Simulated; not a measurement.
# Ag4P3, r2SCAN: a self-consistent calculation at fixed positions

Program: an electronic-structure code (development build), plane waves with its own PAW datasets. The cell is a crystal's, with a point defect. It was generated, and needn't be a real material.

## Input

Lengths are in Å, energies in eV and positions fractional. Keys for the starting density, mixing and convergence are left out.

```yaml
crystal:
  lattice:
    - [4.20576, 0.028832, 0.007213]
    - [-2.077911, 3.626085, -0.016462]
    - [-2.074707, 1.158234, 11.497127]
  atoms:
    - { symbol: Ag, position: [0.075826, 0.939428, 0.256187] }
    - { symbol: Ag, position: [0.888434, 0.076346, 0.734797] }
    - { symbol: Ag, position: [0.320795, 0.728917, 0.909774] }
    - { symbol: Ag, position: [0.673804, 0.280701, 0.094094] }
    - { symbol: P, position: [0.242156, 0.765786, 0.690497] }
    - { symbol: P, position: [0.809961, 0.27014, 0.311029] }
    - { symbol: P, position: [0.997423, 0.010531, 0.99502] }
kpoints:
  mp_grid: { grid: [5, 5, 2], shift: [0.5, 0.0, 0.0] }
magnetization:
  spin_polarized: false
scf:
  occupations: { method: fermi_dirac }
  lower_state_search: "off"
hamiltonian:
  pseudopotentials: { kind: paw }
  xc: r2scan
basis:
  ecutwfc: 500
```

## Result

- Free energy: -32689.5705 eV per cell, -4669.9386 eV per atom (its zero depends on the PAW datasets)
- Energy extrapolated to zero smearing: -32689.5080 eV per cell
- Valence electrons: 91
- k-points at the start of the run: 26
- Spin: not polarised

Electrons near each atom are the smooth valence density's integral over a sphere (radii in Å: Ag 1.40, P 1.39). The spheres may overlap, only waves up to 11 Å⁻¹ are summed, and the values aren't ionic charges.

| Atom | Electrons |
|---|---|
| Ag 1 | 18.11 |
| Ag 2 | 18.11 |
| Ag 3 | 18.10 |
| Ag 4 | 18.08 |
| P 5 | 4.36 |
| P 6 | 4.34 |
| P 7 | 4.35 |

Long-wave Fourier components of the smooth valence density, as its integral over the cell times exp(-iG·r), in electrons:

| h k l | d, Å | Re | Im |
|---|---|---|---|
| 0 0 1 | 11.505 | 29.5 | -0.28 |
| 0 0 2 | 5.752 | -21.4 | -1.92 |
| 0 0 3 | 3.835 | 8.26 | 0.84 |
| 1 0 0 | 3.643 | 14.2 | 2.34 |
| 0 1 0 | 3.623 | 23.4 | -1.28 |
| 1 -1 -1 | 3.598 | 15.8 | 2.56 |
| 1 0 -1 | 3.584 | -12.6 | 1.18 |
| 0 1 1 | 3.557 | -10.9 | 1.01 |
| 1 -1 0 | 3.548 | -10.5 | 1.72 |
| 1 0 1 | 3.371 | -7.53 | -2.83 |
| 0 1 -1 | 3.362 | 4.20 | 0.16 |
| 1 -1 -2 | 3.330 | -5.66 | -1.51 |
| 1 0 -2 | 3.237 | -46.2 | -2.84 |
| 1 -1 1 | 3.215 | -45.2 | -5.24 |

This state isn't known to be the ground state.
